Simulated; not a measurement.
# Te8Fe2K4, PBE: a self-consistent calculation at fixed positions

Program: an electronic-structure code (development build), plane waves with its own PAW datasets. The cell is a known structure type with other elements put in, at an estimated volume. It was generated, and needn't be a real material.

## Input

Lengths are in Å, energies in eV and positions fractional. Keys for the starting density, mixing and convergence are left out.

```yaml
crystal:
  lattice:
    - [14.92773057, 0.0, 0.0]
    - [0.0, 7.46386528, 0.0]
    - [0.0, 0.0, 4.34090895]
  atoms:
    - { symbol: Te, position: [0.116615, 0.23323, 0.0] }
    - { symbol: Te, position: [0.616615, 0.23323, 0.0] }
    - { symbol: Te, position: [0.383385, 0.23323, 0.0] }
    - { symbol: Te, position: [0.883385, 0.23323, 0.0] }
    - { symbol: Te, position: [0.383385, 0.76677, 0.0] }
    - { symbol: Te, position: [0.883385, 0.76677, 0.0] }
    - { symbol: Te, position: [0.116615, 0.76677, 0.0] }
    - { symbol: Te, position: [0.616615, 0.76677, 0.0] }
    - { symbol: Fe, position: [0.0, 0.0, 0.0], spin: 4.0 }
    - { symbol: Fe, position: [0.5, 0.0, 0.0], spin: 4.0 }
    - { symbol: K, position: [0.25, 0.0, 0.5] }
    - { symbol: K, position: [0.75, 0.0, 0.5] }
    - { symbol: K, position: [0.0, 0.5, 0.5] }
    - { symbol: K, position: [0.5, 0.5, 0.5] }
kpoints:
  mp_grid: { grid: [2, 3, 4], shift: [0.5, 0.5, 0.0] }
magnetization:
  spin_polarized: true
scf:
  occupations: { method: fermi_dirac }
hamiltonian:
  pseudopotentials: { kind: paw }
  xc: pbe
basis:
  ecutwfc: 420
```

## Result

- Free energy: -70954.7504 eV per cell, -5068.1965 eV per atom (its zero depends on the PAW datasets)
- Energy extrapolated to zero smearing: -70954.4836 eV per cell
- Valence electrons: 196
- k-points at the start of the run: 6
- Spin: collinear
- Total spin moment of the cell: about 7.0 μB

Electrons near each atom are the smooth valence density's integral over a sphere (radii in Å: Te 1.40, Fe 1.40, K 1.40). The spheres may overlap, only waves up to 11 Å⁻¹ are summed, and the values aren't ionic charges. The spin moments are the program's own, from other spheres that don't overlap.

| Atom | Electrons | Spin moment, μB |
|---|---|---|
| Te 1 | 14.11 | 0.06 |
| Te 2 | 14.11 | 0.06 |
| Te 3 | 14.11 | 0.06 |
| Te 4 | 14.11 | 0.06 |
| Te 5 | 14.11 | 0.06 |
| Te 6 | 14.11 | 0.06 |
| Te 7 | 14.11 | 0.06 |
| Te 8 | 14.11 | 0.06 |
| Fe 9 | 15.71 | 2.60 |
| Fe 10 | 15.71 | 2.60 |
| K 11 | 7.89 | 0.02 |
| K 12 | 7.89 | 0.02 |
| K 13 | 7.89 | 0.02 |
| K 14 | 7.89 | 0.02 |

Long-wave Fourier components of the smooth valence density, as its integral over the cell times exp(-iG·r), in electrons:

| h k l | d, Å | Re | Im |
|---|---|---|---|
| 2 0 0 | 7.464 | 42.2 | 0.00 |
| 0 1 0 | 7.464 | 42.2 | 0.00 |
| 2 1 0 | 5.278 | 0.84 | 0.00 |
| 2 -1 0 | 5.278 | 0.84 | 0.00 |
| 0 0 1 | 4.341 | 97.1 | 0.00 |
| 2 0 1 | 3.752 | 34.7 | 0.00 |
| 2 0 -1 | 3.752 | 34.7 | 0.00 |
| 0 1 1 | 3.752 | 34.6 | 0.00 |
| 0 1 -1 | 3.752 | 34.6 | 0.00 |
| 4 0 0 | 3.732 | -37.8 | 0.00 |
| 0 2 0 | 3.732 | -37.7 | 0.00 |
| 2 1 1 | 3.353 | 47.1 | 0.00 |
| 2 1 -1 | 3.353 | 47.1 | 0.00 |
| 2 -1 1 | 3.353 | 47.1 | 0.00 |

This state isn't known to be the ground state.
